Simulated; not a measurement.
# Ni2VSn, PBE with spin-orbit coupling: a self-consistent calculation at fixed positions

Program: an electronic-structure code (development build), plane waves with its own PAW datasets. The cell is a known structure type with other elements put in, at an estimated volume. It was generated, and needn't be a real material.

## Input

Lengths are in Å, energies in eV and positions fractional. Keys for the starting density, mixing and convergence are left out.

```yaml
crystal:
  lattice:
    - [0.0, 2.9872039, 2.9872039]
    - [2.9872039, 0.0, 2.9872039]
    - [2.9872039, 2.9872039, 0.0]
  atoms:
    - { symbol: Ni, position: [0.25, 0.25, 0.25], spin: 2, spin_axis: [0.0, 0.70711, 0.70711] }
    - { symbol: Ni, position: [0.75, 0.75, 0.75], spin: 2, spin_axis: [0.0, 0.70711, 0.70711] }
    - { symbol: V, position: [0.5, 0.5, 0.5], spin: 2, spin_axis: [0.0, 0.70711, 0.70711] }
    - { symbol: Sn, position: [0.0, 0.0, 0.0] }
kpoints:
  mp_grid: { grid: [5, 5, 5], shift: [0.0, 0.0, 0.0] }
magnetization:
  noncollinear: true
  spin_orbit: true
scf:
  occupations: { method: methfessel_paxton, width: 0.0186 }
hamiltonian:
  pseudopotentials: { kind: paw_fr }
  xc: pbe
basis:
  ecutwfc: 420
```

## Result

- Free energy: -20619.3074 eV per cell, -5154.8268 eV per atom (its zero depends on the PAW datasets)
- Energy extrapolated to zero smearing: -20619.3074 eV per cell
- Valence electrons: 63
- k-points at the start of the run: 27
- Spin: spinor wavefunctions
- Total spin moment of the cell: about (0.0, 0.6, 0.6) μB

Electrons near each atom are the smooth valence density's integral over a sphere (radii in Å: Ni 1.38, V 1.40, Sn 1.40). The spheres may overlap, only waves up to 11 Å⁻¹ are summed, and the values aren't ionic charges. The spin moments are the program's own, under a smooth weight round each atom that overlaps its neighbours', so an atom can show some of a neighbour's spin and they needn't add up to the total.

| Atom | Electrons | Spin moment (x, y, z), μB |
|---|---|---|
| Ni 1 | 18.00 | 0.00, 0.04, 0.04 |
| Ni 2 | 18.00 | 0.00, 0.04, 0.04 |
| V 3 | 12.33 | 0.00, 0.50, 0.50 |
| Sn 4 | 12.72 | 0.00, -0.01, -0.01 |

Long-wave Fourier components of the smooth valence density, as its integral over the cell times exp(-iG·r), in electrons:

| h k l | d, Å | Re | Im |
|---|---|---|---|
| 0 0 1 | 3.449 | -0.03 | 0.00 |
| 0 1 0 | 3.449 | -0.03 | 0.00 |
| 1 0 0 | 3.449 | -0.03 | 0.00 |
| 1 1 1 | 3.449 | -0.03 | 0.00 |
| 0 1 1 | 2.987 | -10.8 | 0.00 |
| 1 0 1 | 2.987 | -10.8 | 0.00 |
| 1 1 0 | 2.987 | -10.8 | 0.00 |
| 0 1 -1 | 2.112 | 33.5 | 0.00 |
| 1 0 -1 | 2.112 | 33.5 | 0.00 |
| 1 1 2 | 2.112 | 33.5 | 0.00 |
| 1 2 1 | 2.112 | 33.5 | 0.00 |
| 1 -1 0 | 2.112 | 33.5 | 0.00 |
| 2 1 1 | 2.112 | 33.5 | 0.00 |
| 1 1 -1 | 1.801 | -0.49 | 0.00 |

This state isn't known to be the ground state.
